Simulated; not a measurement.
# Be2Se4, r2SCAN: a self-consistent calculation at fixed positions

Program: an electronic-structure code (development build), plane waves with its own PAW datasets. The cell is a known structure type with other elements put in, at an estimated volume. It was generated, and needn't be a real material.

## Input

Lengths are in Å, energies in eV and positions fractional. Keys for the starting density, mixing and convergence are left out.

```yaml
crystal:
  lattice:
    - [1.592372, 2.758066, 0.0]
    - [-1.592372, 2.758066, 0.0]
    - [0.0, 0.0, 12.555055]
  atoms:
    - { symbol: Be, position: [0.33333, 0.33334, 0.25] }
    - { symbol: Be, position: [0.66666, 0.66667, 0.75] }
    - { symbol: Se, position: [0.33333, 0.33334, 0.621] }
    - { symbol: Se, position: [0.66666, 0.66667, 0.121] }
    - { symbol: Se, position: [0.33333, 0.33334, 0.879] }
    - { symbol: Se, position: [0.66667, 0.66667, 0.379] }
kpoints:
  mp_grid: { grid: [6, 6, 2], shift: [0.0, 0.0, 0.5] }
magnetization:
  spin_polarized: false
scf:
  occupations: { method: cold, width: 0.0559 }
  lower_state_search: "off"
hamiltonian:
  pseudopotentials: { kind: paw }
  xc: r2scan
total_charge: 1
basis:
  ecutwfc: 500
```

## Result

- Free energy: -22106.6165 eV per cell, -3684.4361 eV per atom (its zero depends on the PAW datasets)
- Energy extrapolated to zero smearing: -22106.6151 eV per cell
- Valence electrons: 67
- k-points at the start of the run: 7
- Spin: not polarised

Electrons near each atom are the smooth valence density's integral over a sphere (radii in Å: Be 1.31, Se 1.40). The spheres may overlap, only waves up to 11 Å⁻¹ are summed, and the values aren't ionic charges.

| Atom | Electrons |
|---|---|
| Be 1 | 1.71 |
| Be 2 | 1.71 |
| Se 3 | 14.73 |
| Se 4 | 14.73 |
| Se 5 | 14.73 |
| Se 6 | 14.73 |

Long-wave Fourier components of the smooth valence density, as its integral over the cell times exp(-iG·r), in electrons:

| h k l | d, Å | Re | Im |
|---|---|---|---|
| 0 0 2 | 6.277 | 0.03 | 0.00 |
| 0 0 4 | 3.139 | -43.3 | 0.00 |
| 0 1 0 | 2.758 | -20.8 | 0.00 |
| 1 0 0 | 2.758 | -20.8 | 0.00 |
| 1 1 0 | 2.758 | -20.8 | 0.00 |
| 0 1 1 | 2.694 | 23.4 | 0.00 |
| 0 1 -1 | 2.694 | -23.4 | 0.00 |
| 1 0 1 | 2.694 | 23.4 | 0.00 |
| 1 0 -1 | 2.694 | -23.4 | 0.00 |
| 1 1 1 | 2.694 | -23.4 | 0.00 |
| 1 1 -1 | 2.694 | 23.4 | 0.00 |
| 0 1 2 | 2.525 | -0.67 | 0.00 |
| 0 1 -2 | 2.525 | -0.67 | 0.00 |
| 1 0 2 | 2.525 | -0.67 | 0.00 |

This state isn't known to be the ground state.
